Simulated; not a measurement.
# Sb4In2Sn4, r2SCAN: a self-consistent calculation at fixed positions

Program: an electronic-structure code (development build), plane waves with its own PAW datasets. The cell is a known structure type with other elements put in, at an estimated volume. It was generated, and needn't be a real material.

## Input

Lengths are in Å, energies in eV and positions fractional. Keys for the starting density, mixing and convergence are left out.

```yaml
crystal:
  lattice:
    - [7.581536, 0.0, 0.0]
    - [0.0, 7.581536, 0.0]
    - [0.0, 0.0, 4.332514]
  atoms:
    - { symbol: Sb, position: [0.17813, 0.67813, 0.5] }
    - { symbol: Sb, position: [0.32187, 0.17813, 0.5] }
    - { symbol: Sb, position: [0.82187, 0.32187, 0.5] }
    - { symbol: Sb, position: [0.67813, 0.82187, 0.5] }
    - { symbol: In, position: [0.0, 0.0, 0.0] }
    - { symbol: In, position: [0.5, 0.5, 0.0] }
    - { symbol: Sn, position: [0.37847, 0.87847, 0.0] }
    - { symbol: Sn, position: [0.12153, 0.37847, 0.0] }
    - { symbol: Sn, position: [0.62153, 0.12153, 0.0] }
    - { symbol: Sn, position: [0.87847, 0.62153, 0.0] }
kpoints:
  mp_grid: { grid: [3, 3, 4], shift: [0.0, 0.0, 0.0] }
magnetization:
  spin_polarized: false
scf:
  occupations: { method: fermi_dirac }
  lower_state_search: "off"
hamiltonian:
  pseudopotentials: { kind: paw }
  xc: r2scan
basis:
  ecutwfc: 500
```

## Result

- Free energy: -61370.5348 eV per cell, -6137.0535 eV per atom (its zero depends on the PAW datasets)
- Energy extrapolated to zero smearing: -61370.4581 eV per cell
- Valence electrons: 142
- k-points at the start of the run: 9
- Spin: not polarised

Electrons near each atom are the smooth valence density's integral over a sphere (radii in Å: Sb 1.40, In 1.40, Sn 1.40). The spheres may overlap, only waves up to 11 Å⁻¹ are summed, and the values aren't ionic charges.

| Atom | Electrons |
|---|---|
| Sb 1 | 13.07 |
| Sb 2 | 13.07 |
| Sb 3 | 13.07 |
| Sb 4 | 13.07 |
| In 5 | 11.42 |
| In 6 | 11.42 |
| Sn 7 | 12.35 |
| Sn 8 | 12.35 |
| Sn 9 | 12.35 |
| Sn 10 | 12.35 |

Long-wave Fourier components of the smooth valence density, as its integral over the cell times exp(-iG·r), in electrons:

| h k l | d, Å | Re | Im |
|---|---|---|---|
| 1 1 0 | 5.361 | -12.0 | 0.00 |
| 1 -1 0 | 5.361 | -12.0 | 0.00 |
| 0 0 1 | 4.332 | 15.9 | 0.00 |
| 0 2 0 | 3.791 | -6.37 | 0.00 |
| 2 0 0 | 3.791 | -6.37 | 0.00 |
| 1 2 0 | 3.391 | -2.77 | 0.00 |
| 1 -2 0 | 3.391 | 2.77 | 0.00 |
| 2 1 0 | 3.391 | 2.77 | 0.00 |
| 2 -1 0 | 3.391 | -2.77 | 0.00 |
| 1 1 1 | 3.370 | 5.32 | 0.00 |
| 1 1 -1 | 3.370 | 5.32 | 0.00 |
| 1 -1 1 | 3.370 | 5.32 | 0.00 |
| 1 -1 -1 | 3.370 | 5.32 | 0.00 |
| 0 2 1 | 2.853 | 36.8 | 0.00 |

This state isn't known to be the ground state.
